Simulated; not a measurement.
# Al2O2I2, PBE: a self-consistent calculation at fixed positions

Program: an electronic-structure code (development build), plane waves with its own PAW datasets. The cell is a known structure type with other elements put in, then strained and with its atoms displaced. It was generated, and needn't be a real material.

## Input

Lengths are in Å, energies in eV and positions fractional. Keys for the starting density, mixing and convergence are left out.

```yaml
crystal:
  lattice:
    - [3.745054, 0.004108, -0.005004]
    - [0.004108, 3.707446, 0.012083]
    - [-0.01102, 0.02661, 8.192313]
  atoms:
    - { symbol: Al, position: [0.007556, 0.503448, 0.135615] }
    - { symbol: Al, position: [0.499398, 0.999881, 0.868038] }
    - { symbol: O, position: [0.006499, 0.002082, 0.001981] }
    - { symbol: O, position: [0.502332, 0.506097, 0.995936] }
    - { symbol: I, position: [0.016237, 0.496844, 0.663953] }
    - { symbol: I, position: [0.496772, 0.994219, 0.340735] }
kpoints:
  mp_grid: { grid: [5, 5, 3], shift: [0.0, 0.5, 0.0] }
magnetization:
  spin_polarized: false
scf:
  occupations: { method: fermi_dirac }
  lower_state_search: "off"
hamiltonian:
  pseudopotentials: { kind: paw }
  xc: pbe
basis:
  ecutwfc: 420
```

## Result

- Free energy: -17237.6744 eV per cell, -2872.9457 eV per atom (its zero depends on the PAW datasets)
- Energy extrapolated to zero smearing: -17237.6545 eV per cell
- Valence electrons: 52
- k-points at the start of the run: 38
- Spin: not polarised

Electrons near each atom are the smooth valence density's integral over a sphere (radii in Å: Al 1.40, O 0.95, I 1.40). The spheres may overlap, only waves up to 11 Å⁻¹ are summed, and the values aren't ionic charges.

| Atom | Electrons |
|---|---|
| Al 1 | 1.83 |
| Al 2 | 1.89 |
| O 3 | 5.63 |
| O 4 | 5.63 |
| I 5 | 15.09 |
| I 6 | 15.08 |

Long-wave Fourier components of the smooth valence density, as its integral over the cell times exp(-iG·r), in electrons:

| h k l | d, Å | Re | Im |
|---|---|---|---|
| 0 0 1 | 8.192 | -1.77 | 0.28 |
| 0 0 2 | 4.096 | -0.84 | 0.47 |
| 1 0 0 | 3.745 | -0.06 | -1.65 |
| 0 1 0 | 3.707 | -0.01 | 0.34 |
| 1 0 -1 | 3.409 | -0.48 | -17.4 |
| 1 0 1 | 3.402 | 1.06 | 18.5 |
| 0 1 1 | 3.386 | 0.28 | -18.3 |
| 0 1 -1 | 3.369 | -0.80 | 18.3 |
| 1 0 -2 | 2.768 | 0.20 | 18.0 |
| 1 0 2 | 2.760 | -1.17 | -17.1 |
| 0 1 2 | 2.758 | 0.04 | 16.9 |
| 0 1 -2 | 2.740 | 0.98 | -16.7 |
| 0 0 3 | 2.731 | 26.5 | -0.62 |
| 1 1 0 | 2.638 | -9.90 | -0.20 |

This state isn't known to be the ground state.
